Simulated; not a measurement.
# CrRb2F6, a composed functional: a self-consistent calculation at fixed positions

Program: an electronic-structure code (development build), plane waves with its own PAW datasets. The cell is strained, with displaced atoms. It was generated, and needn't be a real material.

## Input

Lengths are in Å, energies in eV and positions fractional. Keys for the starting density, mixing and convergence are left out.

```yaml
crystal:
  lattice:
    - [0.088238, 4.286055, 4.11288]
    - [4.548378, -0.108054, 4.309172]
    - [4.474001, 4.40797, -0.033677]
  atoms:
    - { symbol: Cr, position: [0.006215, 0.014454, 0.986833] }
    - { symbol: Rb, position: [0.261029, 0.247819, 0.253389] }
    - { symbol: Rb, position: [0.741665, 0.757737, 0.753031] }
    - { symbol: F, position: [0.798226, 0.196903, 0.206785] }
    - { symbol: F, position: [0.1999, 0.796359, 0.209138] }
    - { symbol: F, position: [0.195702, 0.799787, 0.78841] }
    - { symbol: F, position: [0.795859, 0.205379, 0.799044] }
    - { symbol: F, position: [0.202377, 0.207991, 0.792822] }
    - { symbol: F, position: [0.796351, 0.800364, 0.188238] }
kpoints:
  mp_grid: { grid: [4, 4, 4], shift: [0.5, 0.5, 0.0] }
magnetization:
  spin_polarized: false
scf:
  occupations: { method: fermi_dirac, width: 0.0235 }
  lower_state_search: "off"
hamiltonian:
  pseudopotentials: { kind: paw }
  xc: { exchange: r2scan, correlation: pbesol }
basis:
  ecutwfc: 500
```

## Result

- Free energy: -14831.1167 eV per cell, -1647.9019 eV per atom (its zero depends on the PAW datasets)
- Energy extrapolated to zero smearing: -14831.0908 eV per cell
- Valence electrons: 74
- k-points at the start of the run: 32
- Spin: not polarised

Electrons near each atom are the smooth valence density's integral over a sphere (radii in Å: Cr 1.40, Rb 1.40, F 0.96). The spheres may overlap, only waves up to 11 Å⁻¹ are summed, and the values aren't ionic charges.

| Atom | Electrons |
|---|---|
| Cr 1 | 16.25 |
| Rb 2 | 7.45 |
| Rb 3 | 7.45 |
| F 4 | 6.78 |
| F 5 | 6.76 |
| F 6 | 6.77 |
| F 7 | 6.80 |
| F 8 | 6.84 |
| F 9 | 6.77 |

Long-wave Fourier components of the smooth valence density, as the integral over the cell of the density times exp(-iG·r), in electrons:

| h k l | d, Å | Re | Im |
|---|---|---|---|
| 0 1 0 | 5.185 | 23.6 | -1.01 |
| 0 0 1 | 5.067 | 22.6 | 1.07 |
| 1 1 1 | 5.011 | 22.3 | -0.28 |
| 1 0 0 | 4.876 | 22.3 | -0.26 |
| 0 1 1 | 4.465 | 13.7 | 0.12 |
| 1 0 1 | 4.396 | 13.8 | 2.19 |
| 1 1 0 | 4.221 | 14.0 | -0.38 |
| 1 1 2 | 3.140 | 10.0 | 0.66 |
| 0 1 -1 | 3.130 | 10.7 | -1.04 |
| 1 2 1 | 3.127 | 10.3 | -2.73 |
| 1 -1 0 | 3.125 | 10.9 | 0.65 |
| 1 0 -1 | 3.011 | 10.3 | -0.11 |
| 2 1 1 | 2.967 | 9.78 | -0.87 |
| 0 2 1 | 2.714 | 5.39 | -1.18 |

This state isn't known to be the ground state. Spin polarisation was switched off, and a magnetic state may lie much lower.
